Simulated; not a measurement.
# Al4Ni3, r2SCAN: a self-consistent calculation at fixed positions

Program: an electronic-structure code (development build), plane waves with its own PAW datasets. The cell is a known structure type with other elements put in, at an estimated volume. It was generated, and needn't be a real material.

## Input

Lengths are in Å, energies in eV and positions fractional. Keys for the starting density, mixing and convergence are left out.

```yaml
crystal:
  lattice:
    - [8.79399, 0.0, 0.0]
    - [0.0, 1.75243, -2.95699]
    - [-0.671749, 1.618559, 2.95699]
  atoms:
    - { symbol: Al, position: [0.115, 0.705, 0.41] }
    - { symbol: Ni, position: [0.343, 0.781, 0.562] }
    - { symbol: Al, position: [0.387, 0.129, 0.258] }
    - { symbol: Al, position: [0.888, 0.296, 0.592] }
    - { symbol: Ni, position: [0.651, 0.217, 0.434] }
    - { symbol: Ni, position: [0.0, 0.0, 0.0] }
    - { symbol: Al, position: [0.607, 0.869, 0.738] }
kpoints:
  mp_grid: { grid: [2, 6, 6], shift: [0.0, 0.0, 0.0] }
magnetization:
  spin_polarized: false
scf:
  occupations: { method: fermi_dirac }
  lower_state_search: "off"
hamiltonian:
  pseudopotentials: { kind: paw }
  xc: r2scan
basis:
  ecutwfc: 500
```

## Result

- Free energy: -19691.3762 eV per cell, -2813.0537 eV per atom (its zero depends on the PAW datasets)
- Energy extrapolated to zero smearing: -19691.3351 eV per cell
- Valence electrons: 66
- k-points at the start of the run: 26
- Spin: not polarised

Electrons near each atom are the smooth valence density's integral over a sphere (radii in Å: Al 1.40, Ni 1.38). The spheres may overlap, only waves up to 11 Å⁻¹ are summed, and the values aren't ionic charges.

| Atom | Electrons |
|---|---|
| Al 1 | 3.16 |
| Ni 2 | 18.72 |
| Al 3 | 3.54 |
| Al 4 | 3.02 |
| Ni 5 | 18.67 |
| Ni 6 | 18.48 |
| Al 7 | 3.53 |

Long-wave Fourier components of the smooth valence density, as its integral over the cell times exp(-iG·r), in electrons:

| h k l | d, Å | Re | Im |
|---|---|---|---|
| 1 0 0 | 8.567 | -2.41 | -0.48 |
| 2 0 0 | 4.284 | 5.37 | -0.41 |
| 0 1 0 | 2.957 | 19.4 | 0.05 |
| 0 1 -1 | 2.957 | 19.4 | -0.05 |
| 1 0 -1 | 2.957 | 19.4 | 0.05 |
| 1 -1 0 | 2.900 | -12.2 | -0.31 |
| 0 0 1 | 2.900 | -12.2 | -0.31 |
| 1 1 -1 | 2.900 | -12.2 | -0.31 |
| 3 0 0 | 2.856 | 39.2 | 1.52 |
| 1 1 0 | 2.701 | 30.6 | 0.44 |
| 1 -1 1 | 2.701 | 30.6 | 0.44 |
| 2 0 -1 | 2.701 | 30.6 | 0.44 |
| 1 0 1 | 2.576 | 33.3 | 0.68 |
| 2 1 -1 | 2.576 | 33.3 | 0.68 |

This state isn't known to be the ground state.
